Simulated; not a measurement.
# Ca3NPSr2Cl2, RPBE: a self-consistent calculation at fixed positions

Program: an electronic-structure code (development build), plane waves with its own PAW datasets. The cell is a stack of two films. It was generated, and needn't be a real material.

## Input

Lengths are in Å, energies in eV and positions fractional. Keys for the starting density, mixing and convergence are left out.

```yaml
crystal:
  lattice:
    - [4.398095, 0.09143, -0.032664]
    - [0.09143, 4.496781, 0.011168]
    - [-0.083408, 0.028517, 11.243363]
  atoms:
    - { symbol: Ca, position: [0.374888, 0.811935, 0.111747] }
    - { symbol: Ca, position: [0.395391, 0.322129, 0.354354] }
    - { symbol: Ca, position: [0.867884, 0.312314, 0.11625] }
    - { symbol: "N", position: [0.374866, 0.300255, 0.122208] }
    - { symbol: P, position: [0.866256, 0.796346, 0.356988] }
    - { symbol: Sr, position: [0.760603, 0.439395, 0.622185] }
    - { symbol: Sr, position: [0.257639, 0.929781, 0.842547] }
    - { symbol: Cl, position: [0.257306, 0.944273, 0.615968] }
    - { symbol: Cl, position: [0.759865, 0.454363, 0.847551] }
kpoints:
  mp_grid: { grid: [4, 4, 2], shift: [0.0, 0.5, 0.5] }
magnetization:
  spin_polarized: false
scf:
  occupations: { method: gaussian, width: 0.2371 }
  lower_state_search: "off"
hamiltonian:
  pseudopotentials: { kind: paw }
  xc: rpbe
basis:
  ecutwfc: 420
```

## Result

- Free energy: -15883.8783 eV per cell, -1764.8754 eV per atom (its zero depends on the PAW datasets)
- Energy extrapolated to zero smearing: -15883.8034 eV per cell
- Valence electrons: 74
- k-points at the start of the run: 16
- Spin: not polarised

Electrons near each atom are the smooth valence density's integral over a sphere (radii in Å: Ca 1.40, N 1.02, P 1.39, Sr 1.40, Cl 1.28). The spheres may overlap, only waves up to 11 Å⁻¹ are summed, and the values aren't ionic charges.

| Atom | Electrons |
|---|---|
| Ca 1 | 8.74 |
| Ca 2 | 8.41 |
| Ca 3 | 8.77 |
| N 4 | 4.85 |
| P 5 | 4.28 |
| Sr 6 | 8.11 |
| Sr 7 | 8.14 |
| Cl 8 | 6.29 |
| Cl 9 | 6.31 |

Long-wave Fourier components of the smooth valence density, as its integral over the cell times exp(-iG·r), in electrons:

| h k l | d, Å | Re | Im |
|---|---|---|---|
| 0 0 1 | 11.242 | 6.42 | -3.11 |
| 0 0 2 | 5.621 | -4.61 | -10.1 |
| 0 1 0 | 4.494 | -3.82 | -6.86 |
| 1 0 0 | 4.395 | -6.65 | -4.83 |
| 0 1 1 | 4.181 | -4.69 | 2.81 |
| 0 1 -1 | 4.165 | 7.91 | -2.62 |
| 1 0 -1 | 4.114 | 2.79 | -7.60 |
| 1 0 1 | 4.073 | -3.87 | 2.62 |
| 0 0 3 | 3.747 | -4.92 | -8.07 |
| 0 1 2 | 3.519 | -1.98 | 1.90 |
| 0 1 -2 | 3.501 | 2.82 | -0.36 |
| 1 0 -2 | 3.488 | -0.76 | 1.11 |
| 1 0 2 | 3.437 | 2.08 | 0.44 |
| 1 1 0 | 3.209 | 6.24 | -16.7 |

This state isn't known to be the ground state.
